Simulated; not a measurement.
# Ge2, a composed functional: a self-consistent calculation at fixed positions

Program: an electronic-structure code (development build), plane waves with its own PAW datasets. The cell is a known structure type with other elements put in, then strained and with its atoms displaced. It was generated, and needn't be a real material.

## Input

Lengths are in Å, energies in eV and positions fractional. Keys for the starting density, mixing and convergence are left out.

```yaml
crystal:
  lattice:
    - [1.511671, 2.602397, 0.011166]
    - [-1.553665, 2.626642, -0.012738]
    - [0.03782, -0.001436, 4.806271]
  atoms:
    - { symbol: Ge, position: [0.413373, 0.300297, 0.23784] }
    - { symbol: Ge, position: [0.707077, 0.81131, 0.748276] }
kpoints:
  mp_grid: { grid: [7, 7, 4], shift: [0.5, 0.5, 0.5] }
magnetization:
  spin_polarized: false
scf:
  occupations: { method: fermi_dirac, width: 0.1005 }
  lower_state_search: "off"
hamiltonian:
  pseudopotentials: { kind: paw }
  xc: { exchange: r2scan, correlation: pbe }
basis:
  ecutwfc: 500
```

## Result

- Free energy: -8603.3041 eV per cell, -4301.6520 eV per atom (its zero depends on the PAW datasets)
- Energy extrapolated to zero smearing: -8603.2922 eV per cell
- Valence electrons: 28
- k-points at the start of the run: 98
- Spin: not polarised

Electrons near each atom are the smooth valence density's integral over a sphere (radii in Å: Ge 1.40). The spheres may overlap, only waves up to 11 Å⁻¹ are summed, and the values aren't ionic charges.

| Atom | Electrons |
|---|---|
| Ge 1 | 12.73 |
| Ge 2 | 12.73 |

Long-wave Fourier components of the smooth valence density, as its integral over the cell times exp(-iG·r), in electrons:

| h k l | d, Å | Re | Im |
|---|---|---|---|
| 0 0 1 | 4.806 | 0.77 | 0.03 |
| 0 1 0 | 2.663 | 0.59 | -0.22 |
| 1 0 0 | 2.626 | -9.97 | 3.96 |
| 1 1 0 | 2.614 | -10.8 | 9.64 |
| 0 0 2 | 2.403 | -16.5 | -1.45 |
| 0 1 -1 | 2.343 | 15.2 | -6.30 |
| 1 0 1 | 2.317 | -12.6 | 4.37 |
| 0 1 1 | 2.316 | -15.5 | 4.90 |
| 1 1 -1 | 2.297 | -6.97 | 6.80 |
| 1 1 1 | 2.296 | 6.86 | -5.61 |
| 1 0 -1 | 2.292 | 11.4 | -5.13 |
| 0 1 -2 | 1.796 | 0.45 | -0.21 |
| 1 0 2 | 1.784 | 6.93 | -2.08 |
| 0 1 2 | 1.772 | -1.17 | 0.32 |

This state isn't known to be the ground state.
